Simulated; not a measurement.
# Bi2O4ClEu, r2SCAN: a self-consistent calculation at fixed positions

Program: an electronic-structure code (development build), plane waves with its own PAW datasets. The cell is strained, with displaced atoms. It was generated, and needn't be a real material.

## Input

Lengths are in Å, energies in eV and positions fractional. Keys for the starting density, mixing and convergence are left out.

```yaml
crystal:
  lattice:
    - [3.894823, -0.09697, 0.072252]
    - [-0.09697, 3.853148, -0.003113]
    - [0.166313, -0.007165, 8.89719]
  atoms:
    - { symbol: Bi, position: [0.492225, 0.497636, 0.718748] }
    - { symbol: Bi, position: [0.494683, 0.500892, 0.281919] }
    - { symbol: O, position: [0.497824, 0.995287, 0.842338] }
    - { symbol: O, position: [0.978235, 0.502928, 0.843893] }
    - { symbol: O, position: [0.513553, 0.022148, 0.155465] }
    - { symbol: O, position: [0.99703, 0.498701, 0.161682] }
    - { symbol: Cl, position: [0.008685, 0.996887, 0.503153] }
    - { symbol: Eu, position: [0.988676, 0.000148, 0.995416] }
kpoints:
  mp_grid: { grid: [5, 5, 2], shift: [0.0, 0.0, 0.0] }
magnetization:
  spin_polarized: false
scf:
  occupations: { method: fermi_dirac, width: 0.0211 }
  lower_state_search: standard
hamiltonian:
  pseudopotentials: { kind: paw }
  xc: r2scan
basis:
  ecutwfc: 500
```

## Result

- Free energy: -36959.4174 eV per cell, -4619.9272 eV per atom (its zero depends on the PAW datasets)
- Energy extrapolated to zero smearing: -36959.4174 eV per cell
- Valence electrons: 78
- k-points at the start of the run: 26
- Spin: not polarised

Electrons near each atom are the smooth valence density's integral over a sphere (radii in Å: Bi 1.40, O 0.95, Cl 1.28, Eu 1.40). The spheres may overlap, only waves up to 11 Å⁻¹ are summed, and the values aren't ionic charges.

| Atom | Electrons |
|---|---|
| Bi 1 | 12.71 |
| Bi 2 | 12.72 |
| O 3 | 5.75 |
| O 4 | 5.74 |
| O 5 | 5.74 |
| O 6 | 5.73 |
| Cl 7 | 6.21 |
| Eu 8 | 14.77 |

Long-wave Fourier components of the smooth valence density, as the integral over the cell of the density times exp(-iG·r), in electrons:

| h k l | d, Å | Re | Im |
|---|---|---|---|
| 0 0 1 | 8.893 | 16.5 | 0.50 |
| 0 0 2 | 4.446 | -10.5 | 0.69 |
| 1 0 0 | 3.889 | -3.13 | 0.93 |
| 0 1 0 | 3.849 | -3.12 | -0.51 |
| 1 0 1 | 3.613 | 10.4 | 2.04 |
| 0 1 -1 | 3.533 | 11.1 | -0.94 |
| 0 1 1 | 3.533 | 9.84 | 0.21 |
| 1 0 -1 | 3.516 | 10.1 | 1.58 |
| 1 0 2 | 2.983 | 26.9 | 1.15 |
| 0 0 3 | 2.964 | -3.05 | 1.26 |
| 0 1 -2 | 2.911 | 27.8 | 0.08 |
| 0 1 2 | 2.910 | 26.0 | 0.47 |
| 1 0 -2 | 2.875 | 26.2 | 0.20 |
| 1 -1 0 | 2.807 | 9.33 | 0.07 |

This state isn't known to be the ground state. Spin polarisation was switched off, and a magnetic state may lie much lower.
